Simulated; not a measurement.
# Zr2Mo4, r2SCAN: a self-consistent calculation at fixed positions

Program: an electronic-structure code (development build), plane waves with its own PAW datasets. The cell matches entry 1522745 of the Crystallography Open Database, at 0.998 times its volume per atom.

## Input

Lengths are in Å, energies in eV and positions fractional. Keys for the starting density, mixing and convergence are left out.

```yaml
crystal:
  lattice:
    - [0.0, 3.79154865, 3.79154865]
    - [3.79154865, 0.0, 3.79154865]
    - [3.79154865, 3.79154865, 0.0]
  atoms:
    - { symbol: Zr, position: [0.0, 0.0, 0.0] }
    - { symbol: Zr, position: [0.25, 0.25, 0.25] }
    - { symbol: Mo, position: [0.625, 0.625, 0.625] }
    - { symbol: Mo, position: [0.125, 0.625, 0.625] }
    - { symbol: Mo, position: [0.625, 0.625, 0.125] }
    - { symbol: Mo, position: [0.625, 0.125, 0.625] }
kpoints:
  mp_grid: { grid: [4, 4, 4], shift: [0.0, 0.0, 0.0] }
magnetization:
  spin_polarized: false
scf:
  occupations: { method: fermi_dirac }
hamiltonian:
  pseudopotentials: { kind: paw }
  xc: r2scan
basis:
  ecutwfc: 500
```

## Result

- Free energy: -28261.3789 eV per cell, -4710.2298 eV per atom (its zero depends on the PAW datasets)
- Energy extrapolated to zero smearing: -28261.3461 eV per cell
- Valence electrons: 80
- k-points at the start of the run: 8
- Spin: not polarised

Electrons near each atom are the smooth valence density's integral over a sphere (radii in Å: Zr 1.40, Mo 1.40). The spheres may overlap, only waves up to 11 Å⁻¹ are summed, and the values aren't ionic charges.

| Atom | Electrons |
|---|---|
| Zr 1 | 9.95 |
| Zr 2 | 9.95 |
| Mo 3 | 12.86 |
| Mo 4 | 12.86 |
| Mo 5 | 12.86 |
| Mo 6 | 12.86 |

Long-wave Fourier components of the smooth valence density, as its integral over the cell times exp(-iG·r), in electrons:

| h k l | d, Å | Re | Im |
|---|---|---|---|
| 0 0 1 | 4.378 | -6.39 | 6.39 |
| 0 1 0 | 4.378 | -6.39 | 6.39 |
| 1 0 0 | 4.378 | -6.39 | 6.39 |
| 1 1 1 | 4.378 | -6.39 | -6.39 |
| 0 1 -1 | 2.681 | 10.2 | 0.00 |
| 1 0 -1 | 2.681 | 10.2 | 0.00 |
| 1 1 2 | 2.681 | 10.2 | 0.00 |
| 1 2 1 | 2.681 | 10.2 | 0.00 |
| 1 -1 0 | 2.681 | 10.2 | 0.00 |
| 2 1 1 | 2.681 | 10.2 | 0.00 |
| 0 1 2 | 2.286 | 11.6 | 11.6 |
| 0 2 1 | 2.286 | 11.6 | 11.6 |
| 1 0 2 | 2.286 | 11.6 | 11.6 |
| 1 1 -1 | 2.286 | 11.6 | -11.6 |

This state isn't known to be the ground state.
